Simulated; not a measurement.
# HgCl2, HSE06: a self-consistent calculation at fixed positions

Program: an electronic-structure code (development build), plane waves with its own PAW datasets. The cell is a known structure type with other elements put in, at an estimated volume. It was generated, and needn't be a real material.

## Input

Lengths are in Å, energies in eV and positions fractional. Keys for the starting density, mixing and convergence are left out.

```yaml
crystal:
  lattice:
    - [0.0, 3.224536, 3.224536]
    - [3.224536, 0.0, 3.224536]
    - [3.224536, 3.224536, 0.0]
  atoms:
    - { symbol: Hg, position: [0.0, 0.0, 0.0] }
    - { symbol: Cl, position: [0.25, 0.25, 0.25] }
    - { symbol: Cl, position: [0.75, 0.75, 0.75] }
kpoints:
  mp_grid: { grid: [3, 3, 3], shift: [0, 0, 0] }
magnetization:
  spin_polarized: false
scf:
  occupations: { method: fermi_dirac, width: 0.0872 }
hamiltonian:
  pseudopotentials: { kind: paw }
  xc: hse06
basis:
  ecutwfc: 420
```

## Result

The hybrid ran on the mesh above. Its free energy and density were then corrected to a 5×5×5 mesh, by adding the change that a PBE run showed between the two meshes.

- Free energy: -15978.0638 eV per cell, -5326.0213 eV per atom (its zero depends on the PAW datasets)
- Valence electrons: 34
- k-points at the start of the run: 4
- Spin: not polarised

Electrons near each atom are the smooth valence density's integral over a sphere (radii in Å: Hg 1.40, Cl 1.28). The spheres may overlap, only waves up to 11 Å⁻¹ are summed, and the values aren't ionic charges.

| Atom | Electrons |
|---|---|
| Hg 1 | 18.28 |
| Cl 2 | 6.23 |
| Cl 3 | 6.23 |

Long-wave Fourier components of the smooth valence density, as the integral over the cell of the density times exp(-iG·r), in electrons:

| h k l | d, Å | Re | Im |
|---|---|---|---|
| 0 1 0 | 3.723 | 14.4 | 0.00 |
| 1 0 0 | 3.723 | 14.4 | 0.00 |
| 1 1 1 | 3.723 | 14.4 | 0.00 |
| 0 0 1 | 3.723 | 14.4 | 0.00 |
| 0 1 1 | 3.224 | 5.40 | 0.00 |
| 1 0 1 | 3.224 | 5.40 | 0.00 |
| 1 1 0 | 3.224 | 5.40 | 0.00 |
| 1 -1 0 | 2.280 | 13.6 | 0.00 |
| 0 1 -1 | 2.280 | 13.6 | 0.00 |
| 1 0 -1 | 2.280 | 13.6 | 0.00 |
| 1 1 2 | 2.280 | 13.6 | 0.00 |
| 1 2 1 | 2.280 | 13.6 | 0.00 |
| 2 1 1 | 2.280 | 13.6 | 0.00 |
| 0 2 1 | 1.944 | 7.50 | 0.00 |

This state isn't known to be the ground state.
